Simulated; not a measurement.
# In2O2Br, a composed functional: a self-consistent calculation at fixed positions

Program: an electronic-structure code (development build), plane waves with its own PAW datasets. The cell is a known structure type with other elements put in, then strained and with its atoms displaced. It was generated, and needn't be a real material.

## Input

Lengths are in Å, energies in eV and positions fractional. Keys for the starting density, mixing and convergence are left out.

```yaml
crystal:
  lattice:
    - [0.016497, 3.676835, -0.044873]
    - [3.765433, 0.016497, 0.022575]
    - [1.853436, 1.921264, -6.265803]
  atoms:
    - { symbol: In, position: [0.15061, 0.148566, 0.697857] }
    - { symbol: In, position: [0.837443, 0.838342, 0.303476] }
    - { symbol: O, position: [0.751671, 0.248234, 0.507204] }
    - { symbol: O, position: [0.263167, 0.757779, 0.499178] }
    - { symbol: Br, position: [0.478706, 0.50336, 0.999776] }
kpoints:
  mp_grid: { grid: [5, 5, 3], shift: [0.5, 0.0, 0.5] }
magnetization:
  spin_polarized: false
scf:
  occupations: { method: fermi_dirac }
  lower_state_search: "off"
hamiltonian:
  pseudopotentials: { kind: paw }
  xc: { exchange: r2scan, correlation: pbe }
basis:
  ecutwfc: 500
```

## Result

- Free energy: -15153.0859 eV per cell, -3030.6172 eV per atom (its zero depends on the PAW datasets)
- Energy extrapolated to zero smearing: -15153.0595 eV per cell
- Valence electrons: 45
- k-points at the start of the run: 38
- Spin: not polarised

Electrons near each atom are the smooth valence density's integral over a sphere (radii in Å: In 1.40, O 0.95, Br 1.40). The spheres may overlap, only waves up to 11 Å⁻¹ are summed, and the values aren't ionic charges.

| Atom | Electrons |
|---|---|
| In 1 | 11.32 |
| In 2 | 11.32 |
| O 3 | 5.70 |
| O 4 | 5.71 |
| Br 5 | 6.09 |

Long-wave Fourier components of the smooth valence density, as its integral over the cell times exp(-iG·r), in electrons:

| h k l | d, Å | Re | Im |
|---|---|---|---|
| 0 0 1 | 6.253 | -12.9 | 0.27 |
| 0 1 0 | 3.617 | 6.19 | 0.47 |
| 0 1 1 | 3.593 | 6.49 | 0.45 |
| 1 0 1 | 3.550 | 6.76 | -0.17 |
| 1 0 0 | 3.504 | 5.38 | -0.12 |
| 0 0 2 | 3.127 | 0.28 | -0.28 |
| 0 1 -1 | 2.811 | -16.7 | -0.56 |
| 1 0 2 | 2.791 | -15.7 | -0.73 |
| 0 1 2 | 2.777 | -15.9 | -0.38 |
| 1 0 -1 | 2.725 | -15.1 | -0.86 |
| 1 1 1 | 2.642 | 7.29 | 1.96 |
| 1 -1 0 | 2.618 | 7.20 | 0.52 |
| 1 1 2 | 2.442 | 6.07 | -0.85 |
| 1 -1 1 | 2.438 | 5.51 | -0.07 |

This state isn't known to be the ground state.
